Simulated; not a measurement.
# S7P2Hg2, PBE: a self-consistent calculation at fixed positions

Program: an electronic-structure code (development build), plane waves with its own PAW datasets. The cell matches entry 1537460 of the Crystallography Open Database, at 1.006 times its volume per atom.

## Input

Lengths are in Å, energies in eV and positions fractional. Keys for the starting density, mixing and convergence are left out.

```yaml
crystal:
  lattice:
    - [0.0, 5.83845, 0.0]
    - [5.454196, -2.919225, 0.0]
    - [1.94771, 0.0, -7.911766]
  atoms:
    - { symbol: S, position: [0.7886, 0.0526, 0.7638] }
    - { symbol: S, position: [0.736, 0.9474, 0.2362] }
    - { symbol: S, position: [0.6253, 0.5186, 0.6437] }
    - { symbol: S, position: [0.1067, 0.4814, 0.3563] }
    - { symbol: P, position: [0.9208, 0.8262, 0.7056] }
    - { symbol: P, position: [0.0946, 0.1738, 0.2944] }
    - { symbol: Hg, position: [0.2092, 0.4184, 0.8025] }
    - { symbol: Hg, position: [0.7908, 0.5816, 0.1975] }
    - { symbol: S, position: [0.1217, 0.7466, 0.8926] }
    - { symbol: S, position: [0.3751, 0.2534, 0.1074] }
    - { symbol: S, position: [0.2188, 0.0, 0.5] }
kpoints:
  mp_grid: { grid: [4, 4, 3], shift: [0.0, 0.5, 0.0] }
magnetization:
  spin_polarized: false
scf:
  occupations: { method: fermi_dirac }
  lower_state_search: "off"
hamiltonian:
  pseudopotentials: { kind: paw }
  xc: pbe
basis:
  ecutwfc: 420
```

## Result

- Free energy: -35454.5473 eV per cell, -3223.1407 eV per atom (its zero depends on the PAW datasets)
- Energy extrapolated to zero smearing: -35454.5473 eV per cell
- Valence electrons: 92
- k-points at the start of the run: 16
- Spin: not polarised

Electrons near each atom are the smooth valence density's integral over a sphere (radii in Å: S 1.32, P 1.39, Hg 1.40). The spheres may overlap, only waves up to 11 Å⁻¹ are summed, and the values aren't ionic charges.

| Atom | Electrons |
|---|---|
| S 1 | 5.43 |
| S 2 | 5.43 |
| S 3 | 5.43 |
| S 4 | 5.43 |
| P 5 | 5.58 |
| P 6 | 5.58 |
| Hg 7 | 18.57 |
| Hg 8 | 18.57 |
| S 9 | 5.43 |
| S 10 | 5.43 |
| S 11 | 5.50 |

Long-wave Fourier components of the smooth valence density, as its integral over the cell times exp(-iG·r), in electrons:

| h k l | d, Å | Re | Im |
|---|---|---|---|
| 0 0 1 | 7.912 | 6.95 | 0.00 |
| 0 1 0 | 5.296 | -22.2 | 0.00 |
| 1 0 0 | 5.113 | 16.1 | -1.57 |
| 1 -1 0 | 5.113 | 16.1 | -1.57 |
| 0 1 1 | 4.986 | -2.18 | 0.00 |
| 1 0 1 | 4.540 | 22.2 | 0.33 |
| 1 -1 -1 | 4.540 | 22.2 | 0.33 |
| 1 0 -1 | 4.085 | -20.7 | -0.33 |
| 1 -1 1 | 4.085 | -20.7 | -0.33 |
| 0 1 -1 | 3.983 | -14.2 | 0.00 |
| 0 0 2 | 3.956 | -31.7 | 0.00 |
| 0 1 2 | 3.610 | 21.5 | 0.00 |
| 1 0 2 | 3.320 | 12.7 | -0.85 |
| 1 -1 -2 | 3.320 | 12.7 | -0.85 |

This state isn't known to be the ground state.
